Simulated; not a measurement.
# EuSe, LC-ωPBE: a self-consistent calculation at fixed positions

Program: an electronic-structure code (development build), plane waves with its own PAW datasets. The cell is a known structure type with other elements put in, then strained and with its atoms displaced. It was generated, and needn't be a real material.

## Input

Lengths are in Å, energies in eV and positions fractional. Keys for the starting density, mixing and convergence are left out.

```yaml
crystal:
  lattice:
    - [0.013417, 2.991597, 3.050055]
    - [3.065621, -0.00081, 3.064282]
    - [3.05595, 2.996153, 0.008861]
  atoms:
    - { symbol: Eu, position: [0.969071, 0.014248, 0.021608], spin: 7.0 }
    - { symbol: Se, position: [0.486249, 0.570119, 0.549433], spin: 0.0 }
kpoints:
  mp_grid: { grid: [5, 5, 5], shift: [0, 0, 0] }
magnetization:
  spin_polarized: true
scf:
  occupations: { method: fermi_dirac }
hamiltonian:
  pseudopotentials: { kind: paw }
  xc: lc_wpbe
basis:
  ecutwfc: 420
```

## Result

- Free energy: -14235.0598 eV per cell, -7117.5299 eV per atom (its zero depends on the PAW datasets)
- Energy extrapolated to zero smearing: -14235.0598 eV per cell
- Valence electrons: 33
- k-points at the start of the run: 63
- Spin: collinear
- Total spin moment of the cell: about 7.0 μB

Electrons near each atom are the smooth valence density's integral over a sphere (radii in Å: Eu 1.40, Se 1.40). The spheres may overlap, only waves up to 11 Å⁻¹ are summed, and the values aren't ionic charges. The spin moments are the program's own, from other spheres that don't overlap.

| Atom | Electrons | Spin moment, μB |
|---|---|---|
| Eu 1 | 14.86 | 6.84 |
| Se 2 | 15.24 | -0.05 |

Long-wave Fourier components of the smooth valence density, as its integral over the cell times exp(-iG·r), in electrons:

| h k l | d, Å | Re | Im |
|---|---|---|---|
| 0 1 0 | 3.512 | 0.10 | 4.17 |
| 1 1 1 | 3.511 | 1.57 | 7.13 |
| 0 0 1 | 3.497 | -0.54 | 2.19 |
| 1 0 0 | 3.490 | -1.18 | 1.09 |
| 0 1 1 | 3.054 | 17.8 | -9.84 |
| 1 1 0 | 3.053 | 20.3 | -2.84 |
| 1 0 1 | 2.994 | 20.5 | -1.88 |
| 1 2 1 | 2.167 | 10.6 | -8.31 |
| 1 0 -1 | 2.151 | 14.1 | 5.41 |
| 0 1 -1 | 2.139 | 14.9 | -0.76 |
| 1 1 2 | 2.139 | 11.3 | -7.97 |
| 1 -1 0 | 2.137 | 13.6 | 6.03 |
| 2 1 1 | 2.136 | 13.5 | -3.42 |
| 1 2 2 | 1.842 | 4.07 | 5.63 |

This state isn't known to be the ground state.
